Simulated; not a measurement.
# Yb4Au6Sn4, PBE: a self-consistent calculation at fixed positions

Program: an electronic-structure code (development build), plane waves with its own PAW datasets. The cell is strained, with displaced atoms. It was generated, and needn't be a real material.

## Input

Lengths are in Å, energies in eV and positions fractional. Keys for the starting density, mixing and convergence are left out.

```yaml
crystal:
  lattice:
    - [4.66231, 0.019877, -0.032594]
    - [-2.313941, 4.06773, -0.040473]
    - [-2.432273, 1.134378, 15.355336]
  atoms:
    - { symbol: Yb, position: [0.35471, 0.550076, 0.27829] }
    - { symbol: Yb, position: [0.57086, 0.431479, 0.722857] }
    - { symbol: Yb, position: [0.479045, 0.464875, 0.523732] }
    - { symbol: Yb, position: [0.039418, 0.998456, 0.999624] }
    - { symbol: Au, position: [0.024284, 0.931657, 0.187261] }
    - { symbol: Au, position: [0.920824, 0.022158, 0.807524] }
    - { symbol: Au, position: [0.239562, 0.835421, 0.607194] }
    - { symbol: Au, position: [0.793238, 0.189868, 0.395589] }
    - { symbol: Au, position: [0.390507, 0.69726, 0.061997] }
    - { symbol: Au, position: [0.633374, 0.302855, 0.924997] }
    - { symbol: Sn, position: [0.064393, 0.814793, 0.379418] }
    - { symbol: Sn, position: [0.880994, 0.085972, 0.629199] }
    - { symbol: Sn, position: [0.214062, 0.747262, 0.860015] }
    - { symbol: Sn, position: [0.763297, 0.33646, 0.137644] }
kpoints:
  mp_grid: { grid: [5, 5, 2], shift: [0.5, 0.5, 0.5] }
magnetization:
  spin_polarized: false
scf:
  occupations: { method: fermi_dirac }
  lower_state_search: "off"
hamiltonian:
  pseudopotentials: { kind: paw }
  xc: pbe
basis:
  ecutwfc: 420
```

## Result

- Free energy: -158178.1582 eV per cell, -11298.4399 eV per atom (its zero depends on the PAW datasets)
- Energy extrapolated to zero smearing: -158177.9436 eV per cell
- Valence electrons: 266
- k-points at the start of the run: 25
- Spin: not polarised

Electrons near each atom are the smooth valence density's integral over a sphere (radii in Å: Yb 1.40, Au 1.40, Sn 1.40). The spheres may overlap, only waves up to 11 Å⁻¹ are summed, and the values aren't ionic charges.

| Atom | Electrons |
|---|---|
| Yb 1 | 22.11 |
| Yb 2 | 22.21 |
| Yb 3 | 22.13 |
| Yb 4 | 22.29 |
| Au 5 | 18.04 |
| Au 6 | 18.20 |
| Au 7 | 18.07 |
| Au 8 | 17.97 |
| Au 9 | 17.97 |
| Au 10 | 18.02 |
| Sn 11 | 12.47 |
| Sn 12 | 12.62 |
| Sn 13 | 12.65 |
| Sn 14 | 12.37 |

Long-wave Fourier components of the smooth valence density, as its integral over the cell times exp(-iG·r), in electrons:

| h k l | d, Å | Re | Im |
|---|---|---|---|
| 0 0 1 | 15.352 | 8.60 | 6.09 |
| 0 0 2 | 7.676 | 3.03 | -5.32 |
| 0 0 3 | 5.117 | 12.0 | 6.41 |
| 0 1 0 | 4.071 | 3.14 | 2.51 |
| 1 0 0 | 4.037 | 1.59 | -5.23 |
| 1 0 -1 | 4.017 | 33.7 | 11.7 |
| 1 -1 -1 | 4.017 | -23.8 | -14.7 |
| 0 1 1 | 3.995 | 35.5 | 12.9 |
| 1 -1 0 | 3.974 | 28.0 | -8.04 |
| 0 1 -1 | 3.877 | 9.77 | -2.23 |
| 0 0 4 | 3.838 | -2.51 | -8.84 |
| 1 -1 -2 | 3.804 | -5.66 | 5.54 |
| 1 0 1 | 3.799 | 5.05 | -10.8 |
| 1 0 -2 | 3.752 | 6.14 | -15.6 |

This state isn't known to be the ground state.
